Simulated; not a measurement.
# Rb2MoNaF6, PBE: a self-consistent calculation at fixed positions

Program: an electronic-structure code (development build), plane waves with its own PAW datasets. The cell is strained, with displaced atoms. It was generated, and needn't be a real material.

## Input

Lengths are in Å, energies in eV and positions fractional. Keys for the starting density, mixing and convergence are left out.

```yaml
crystal:
  lattice:
    - [0.114778, 4.458538, 4.515799]
    - [4.446844, 0.018133, 4.612444]
    - [4.300347, 4.408686, 0.164629]
  atoms:
    - { symbol: Rb, position: [0.242153, 0.244981, 0.28114] }
    - { symbol: Rb, position: [0.781442, 0.701687, 0.742127] }
    - { symbol: Mo, position: [0.962838, 0.038829, 0.987279] }
    - { symbol: Na, position: [0.525146, 0.498595, 0.502679] }
    - { symbol: F, position: [0.797305, 0.228569, 0.240331] }
    - { symbol: F, position: [0.242324, 0.799059, 0.1892] }
    - { symbol: F, position: [0.216701, 0.769801, 0.784726] }
    - { symbol: F, position: [0.788817, 0.222667, 0.754137] }
    - { symbol: F, position: [0.239252, 0.246791, 0.760189] }
    - { symbol: F, position: [0.752312, 0.779343, 0.214242] }
kpoints:
  mp_grid: { grid: [4, 4, 4], shift: [0.5, 0.5, 0.0] }
magnetization:
  spin_polarized: false
scf:
  occupations: { method: fermi_dirac }
  lower_state_search: "off"
hamiltonian:
  pseudopotentials: { kind: paw }
  xc: pbe
basis:
  ecutwfc: 420
```

## Result

- Free energy: -17834.6043 eV per cell, -1783.4604 eV per atom (its zero depends on the PAW datasets)
- Energy extrapolated to zero smearing: -17834.4259 eV per cell
- Valence electrons: 83
- k-points at the start of the run: 32
- Spin: not polarised

Electrons near each atom are the smooth valence density's integral over a sphere (radii in Å: Rb 1.40, Mo 1.40, Na 1.40, F 0.96). The spheres may overlap, only waves up to 11 Å⁻¹ are summed, and the values aren't ionic charges.

| Atom | Electrons |
|---|---|
| Rb 1 | 7.46 |
| Rb 2 | 7.46 |
| Mo 3 | 13.13 |
| Na 4 | 8.32 |
| F 5 | 6.74 |
| F 6 | 6.69 |
| F 7 | 6.71 |
| F 8 | 6.82 |
| F 9 | 6.69 |
| F 10 | 6.70 |

Long-wave Fourier components of the smooth valence density, as its integral over the cell times exp(-iG·r), in electrons:

| h k l | d, Å | Re | Im |
|---|---|---|---|
| 1 1 1 | 5.200 | 6.69 | 1.98 |
| 0 1 0 | 5.174 | 7.23 | -3.21 |
| 1 0 0 | 5.022 | 10.1 | 3.13 |
| 0 0 1 | 4.947 | 7.70 | 1.51 |
| 1 1 0 | 4.475 | 18.1 | -4.26 |
| 1 0 1 | 4.424 | 18.6 | 2.46 |
| 0 1 1 | 4.311 | 19.1 | -0.53 |
| 1 2 1 | 3.201 | 12.0 | 0.42 |
| 2 1 1 | 3.171 | 11.7 | -1.64 |
| 0 1 -1 | 3.122 | 13.3 | 4.96 |
| 1 -1 0 | 3.100 | 12.1 | 2.56 |
| 1 1 2 | 3.075 | 12.5 | 0.83 |
| 1 0 -1 | 3.016 | 11.8 | -2.56 |
| 2 2 1 | 2.742 | -2.64 | 2.47 |

This state isn't known to be the ground state.
